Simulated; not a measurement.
# O6Hg2Co2, PBE +U: a self-consistent calculation at fixed positions

Program: an electronic-structure code (development build), plane waves with its own PAW datasets. The cell is a known structure type with other elements put in, at an estimated volume. It was generated, and needn't be a real material.

## Input

Lengths are in Å, energies in eV and positions fractional. Keys for the starting density, mixing and convergence are left out.

```yaml
crystal:
  lattice:
    - [2.5266151, 0.0, 0.0]
    - [1.26330706, -4.13217561, 0.0]
    - [0.0, 0.0, -6.26830433]
  atoms:
    - { symbol: O, position: [0.073, 0.854, 0.75] }
    - { symbol: O, position: [0.927, 0.146, 0.25] }
    - { symbol: Hg, position: [0.0, 0.0, 0.0] }
    - { symbol: Hg, position: [0.0, 0.0, 0.5] }
    - { symbol: O, position: [0.363, 0.274, 0.559] }
    - { symbol: O, position: [0.637, 0.726, 0.059] }
    - { symbol: O, position: [0.637, 0.726, 0.441] }
    - { symbol: O, position: [0.363, 0.274, 0.941] }
    - { symbol: Co, position: [0.253, 0.494, 0.25], spin: 3.0 }
    - { symbol: Co, position: [0.747, 0.506, 0.75], spin: 3.0 }
kpoints:
  mp_grid: { grid: [7, 4, 3], shift: [0.0, 0.5, 0.0] }
magnetization:
  spin_polarized: true
scf:
  occupations: { method: fermi_dirac }
hamiltonian:
  pseudopotentials: { kind: paw }
  xc: pbe
  hubbard:
    projectors: all-electron-ortho-atomic
    sites:
      - { species: Co, l: d, u_eff: 1.43 }
      - { species: O, l: p, u_eff: 6.36 }
    v: [{ species: [Co, O], l: [d, p], v: 0.38, r_cut: 2.297 }]
basis:
  ecutwfc: 420
```

## Result

- Free energy: -41214.9880 eV per cell, -4121.4988 eV per atom (its zero depends on the PAW datasets)
- Energy extrapolated to zero smearing: -41214.9293 eV per cell
- Valence electrons: 110
- k-points at the start of the run: 42 (the crystal's symmetry wasn't imposed)
- Spin: collinear
- Total spin moment of the cell: about 4.0 μB

Electrons near each atom are the smooth valence density's integral over a sphere (radii in Å: O 0.95, Hg 1.40, Co 1.39). The spheres may overlap, only waves up to 11 Å⁻¹ are summed, and the values aren't ionic charges. The spin moments are the program's own, from other spheres that don't overlap.

| Atom | Electrons | Spin moment, μB |
|---|---|---|
| O 1 | 6.59 | 0.04 |
| O 2 | 6.61 | 0.01 |
| Hg 3 | 23.28 | -0.17 |
| Hg 4 | 23.28 | -0.17 |
| O 5 | 6.43 | -0.03 |
| O 6 | 6.43 | -0.02 |
| O 7 | 6.43 | -0.02 |
| O 8 | 6.43 | -0.03 |
| Co 9 | 18.05 | 2.10 |
| Co 10 | 18.05 | 2.03 |

Long-wave Fourier components of the smooth valence density, as its integral over the cell times exp(-iG·r), in electrons:

| h k l | d, Å | Re | Im |
|---|---|---|---|
| 0 1 0 | 4.132 | 4.82 | 0.01 |
| 0 1 1 | 3.450 | -1.70 | 0.00 |
| 0 1 -1 | 3.450 | 1.70 | 0.00 |
| 0 0 2 | 3.134 | 4.12 | 0.00 |
| 0 1 2 | 2.497 | 36.8 | -0.01 |
| 0 1 -2 | 2.497 | 36.8 | -0.01 |
| 1 0 0 | 2.416 | 16.4 | -0.01 |
| 1 1 0 | 2.416 | 16.4 | 0.01 |
| 1 0 1 | 2.255 | -14.1 | -0.01 |
| 1 0 -1 | 2.255 | 14.1 | 0.01 |
| 1 1 1 | 2.255 | 14.1 | -0.01 |
| 1 1 -1 | 2.255 | -14.1 | 0.01 |
| 0 2 0 | 2.066 | 21.9 | -0.03 |
| 0 2 1 | 1.962 | -5.80 | -0.04 |

This state isn't known to be the ground state.
